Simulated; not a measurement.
# F6W2, PBE0: a self-consistent calculation at fixed positions

Program: an electronic-structure code (development build), plane waves with its own PAW datasets. The cell is a known structure type with other elements put in, then strained and with its atoms displaced. It was generated, and needn't be a real material.

## Input

Lengths are in Å, energies in eV and positions fractional. Keys for the starting density, mixing and convergence are left out.

```yaml
crystal:
  lattice:
    - [2.430068, -4.530122, -0.037595]
    - [2.46244, -1.676778, -4.444528]
    - [5.678084, -0.038578, -0.068893]
  atoms:
    - { symbol: F, position: [0.40858, 0.734508, 0.730584] }
    - { symbol: F, position: [0.135635, 0.373484, 0.750547] }
    - { symbol: F, position: [0.76648, 0.097093, 0.757367] }
    - { symbol: F, position: [0.645461, 0.251342, 0.257225] }
    - { symbol: F, position: [0.889936, 0.618011, 0.258725] }
    - { symbol: F, position: [0.226229, 0.908621, 0.246971] }
    - { symbol: W, position: [0.012638, 0.976814, 0.99651] }
    - { symbol: W, position: [0.482666, 0.516848, 0.522086] }
kpoints:
  mp_grid: { grid: [3, 2, 2], shift: [0, 0, 0] }
magnetization:
  spin_polarized: false
scf:
  occupations: { method: fermi_dirac, width: 0.0217 }
hamiltonian:
  pseudopotentials: { kind: paw }
  xc: pbe0
basis:
  ecutwfc: 420
```

## Result

The hybrid ran on the mesh above. Its free energy and density were then corrected to a 4×4×4 mesh, by adding the change that a PBE run showed between the two meshes.

- Free energy: -25610.9846 eV per cell, -3201.3731 eV per atom (its zero depends on the PAW datasets)
- Valence electrons: 70
- k-points at the start of the run: 8
- Spin: not polarised

Electrons near each atom are the smooth valence density's integral over a sphere (radii in Å: F 0.96, W 1.40). The spheres may overlap, only waves up to 11 Å⁻¹ are summed, and the values aren't ionic charges.

| Atom | Electrons |
|---|---|
| F 1 | 6.85 |
| F 2 | 6.82 |
| F 3 | 6.79 |
| F 4 | 6.75 |
| F 5 | 6.81 |
| F 6 | 6.78 |
| W 7 | 12.63 |
| W 8 | 12.81 |

Long-wave Fourier components of the smooth valence density, as its integral over the cell times exp(-iG·r), in electrons:

| h k l | d, Å | Re | Im |
|---|---|---|---|
| 0 0 1 | 4.746 | -0.82 | 1.50 |
| 0 1 0 | 4.411 | 0.76 | 1.97 |
| 1 1 1 | 4.348 | -0.96 | 1.51 |
| 1 0 0 | 4.222 | 1.47 | -0.90 |
| 0 1 1 | 3.878 | 21.5 | -1.94 |
| 1 0 1 | 3.813 | 22.9 | -2.93 |
| 1 1 0 | 3.793 | 22.3 | 0.26 |
| 0 1 -1 | 2.828 | 11.4 | 0.78 |
| 1 1 2 | 2.827 | 7.84 | -1.74 |
| 1 0 -1 | 2.750 | 9.50 | 3.00 |
| 1 2 1 | 2.674 | -5.22 | 0.70 |
| 1 -1 0 | 2.622 | 0.90 | 1.11 |
| 2 1 1 | 2.569 | -1.72 | 0.76 |
| 1 0 2 | 2.424 | -2.69 | 1.19 |

This state isn't known to be the ground state.
